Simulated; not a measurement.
# Cl6C2H2, PBE: a self-consistent calculation at fixed positions

Program: an electronic-structure code (development build), plane waves with its own PAW datasets. The cell is a known structure type with other elements put in, at an estimated volume. It was generated, and needn't be a real material.

## Input

Lengths are in Å, energies in eV and positions fractional. Keys for the starting density, mixing and convergence are left out.

```yaml
crystal:
  lattice:
    - [3.055048, 5.291497, 0.0]
    - [-3.055048, 5.291497, 0.0]
    - [0.0, 0.0, 7.039816]
  atoms:
    - { symbol: Cl, position: [0.69118, 0.94259, 0.0] }
    - { symbol: Cl, position: [0.05741, 0.63377, 0.5] }
    - { symbol: Cl, position: [0.36623, 0.69118, 0.0] }
    - { symbol: Cl, position: [0.30882, 0.05741, 0.5] }
    - { symbol: Cl, position: [0.94259, 0.36623, 0.0] }
    - { symbol: Cl, position: [0.63377, 0.30882, 0.5] }
    - { symbol: C, position: [0.6667, 0.6666, 0.084] }
    - { symbol: C, position: [0.3334, 0.3333, 0.584] }
    - { symbol: H, position: [0.6667, 0.6666, 0.232] }
    - { symbol: H, position: [0.3334, 0.3333, 0.732] }
kpoints:
  mp_grid: { grid: [4, 4, 3], shift: [0.0, 0.0, 0.0] }
magnetization:
  spin_polarized: false
scf:
  occupations: { method: gaussian, width: 0.0971 }
  lower_state_search: "off"
hamiltonian:
  pseudopotentials: { kind: paw }
  xc: pbe
basis:
  ecutwfc: 420
```

## Result

- Free energy: -7012.1760 eV per cell, -701.2176 eV per atom (its zero depends on the PAW datasets)
- Energy extrapolated to zero smearing: -7012.1760 eV per cell
- Valence electrons: 52
- k-points at the start of the run: 26
- Spin: not polarised

Electrons near each atom are the smooth valence density's integral over a sphere (radii in Å: Cl 1.28, C 1.06, H 0.66). The spheres may overlap, only waves up to 11 Å⁻¹ are summed, and the values aren't ionic charges.

| Atom | Electrons |
|---|---|
| Cl 1 | 6.23 |
| Cl 2 | 6.23 |
| Cl 3 | 6.23 |
| Cl 4 | 6.23 |
| Cl 5 | 6.23 |
| Cl 6 | 6.23 |
| C 7 | 4.02 |
| C 8 | 4.02 |
| H 9 | 0.93 |
| H 10 | 0.93 |

Long-wave Fourier components of the smooth valence density, as its integral over the cell times exp(-iG·r), in electrons:

| h k l | d, Å | Re | Im |
|---|---|---|---|
| 0 1 0 | 5.292 | -5.03 | 0.00 |
| 1 0 0 | 5.292 | -5.03 | 0.00 |
| 1 1 0 | 5.292 | -5.03 | 0.00 |
| 0 1 1 | 4.230 | 3.68 | 9.68 |
| 0 1 -1 | 4.230 | -3.68 | 9.68 |
| 1 0 1 | 4.230 | 3.68 | 9.68 |
| 1 0 -1 | 4.230 | -3.68 | 9.68 |
| 1 1 1 | 4.230 | -3.68 | -9.68 |
| 1 1 -1 | 4.230 | 3.68 | -9.68 |
| 0 0 2 | 3.520 | 25.8 | -4.97 |
| 1 -1 0 | 3.055 | -3.97 | 0.00 |
| 1 2 0 | 3.055 | -3.97 | 0.00 |
| 2 1 0 | 3.055 | -3.97 | 0.00 |
| 0 1 2 | 2.931 | -1.07 | 1.92 |

This state isn't known to be the ground state.
